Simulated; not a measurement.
# Rh3Re, PBE with spin-orbit coupling: a self-consistent calculation at fixed positions

Program: an electronic-structure code (development build), plane waves with its own PAW datasets. The cell is a known structure type with other elements put in, at an estimated volume. It was generated, and needn't be a real material.

## Input

Lengths are in Å, energies in eV and positions fractional. Keys for the starting density, mixing and convergence are left out.

```yaml
crystal:
  lattice:
    - [3.788649, 0.0, 0.0]
    - [0.0, 3.788649, 0.0]
    - [0.0, 0.0, 3.788649]
  atoms:
    - { symbol: Rh, position: [0.0, 0.5, 0.5] }
    - { symbol: Rh, position: [0.5, 0.0, 0.5] }
    - { symbol: Rh, position: [0.5, 0.5, 0.0] }
    - { symbol: Re, position: [0.0, 0.0, 0.0] }
kpoints:
  mp_grid: { grid: [5, 5, 5], shift: [0.0, 0.0, 0.0] }
magnetization:
  noncollinear: true
  spin_orbit: true
scf:
  occupations: { method: fermi_dirac, width: 0.0284 }
hamiltonian:
  pseudopotentials: { kind: paw_fr }
  xc: pbe
basis:
  ecutwfc: 420
```

## Result

- Free energy: -30109.1219 eV per cell, -7527.2805 eV per atom (its zero depends on the PAW datasets)
- Energy extrapolated to zero smearing: -30109.1112 eV per cell
- Valence electrons: 66
- k-points at the start of the run: 10
- Spin: spinor wavefunctions, with every site's spin moment under 0.01 μB

Electrons near each atom are the smooth valence density's integral over a sphere (radii in Å: Rh 1.40, Re 1.40). The spheres may overlap, only waves up to 11 Å⁻¹ are summed, and the values aren't ionic charges.

| Atom | Electrons |
|---|---|
| Rh 1 | 16.63 |
| Rh 2 | 16.63 |
| Rh 3 | 16.63 |
| Re 4 | 13.79 |

Long-wave Fourier components of the smooth valence density, as its integral over the cell times exp(-iG·r), in electrons:

| h k l | d, Å | Re | Im |
|---|---|---|---|
| 0 0 1 | 3.789 | -2.49 | 0.00 |
| 0 1 0 | 3.789 | -2.49 | 0.00 |
| 1 0 0 | 3.789 | -2.49 | 0.00 |
| 0 1 1 | 2.679 | -2.46 | 0.00 |
| 0 1 -1 | 2.679 | -2.46 | 0.00 |
| 1 0 1 | 2.679 | -2.46 | 0.00 |
| 1 0 -1 | 2.679 | -2.46 | 0.00 |
| 1 1 0 | 2.679 | -2.46 | 0.00 |
| 1 -1 0 | 2.679 | -2.46 | 0.00 |
| 1 1 1 | 2.187 | 27.9 | 0.00 |
| 1 1 -1 | 2.187 | 27.9 | 0.00 |
| 1 -1 1 | 2.187 | 27.9 | 0.00 |
| 1 -1 -1 | 2.187 | 27.9 | 0.00 |
| 0 0 2 | 1.894 | 22.3 | 0.00 |

This state isn't known to be the ground state.
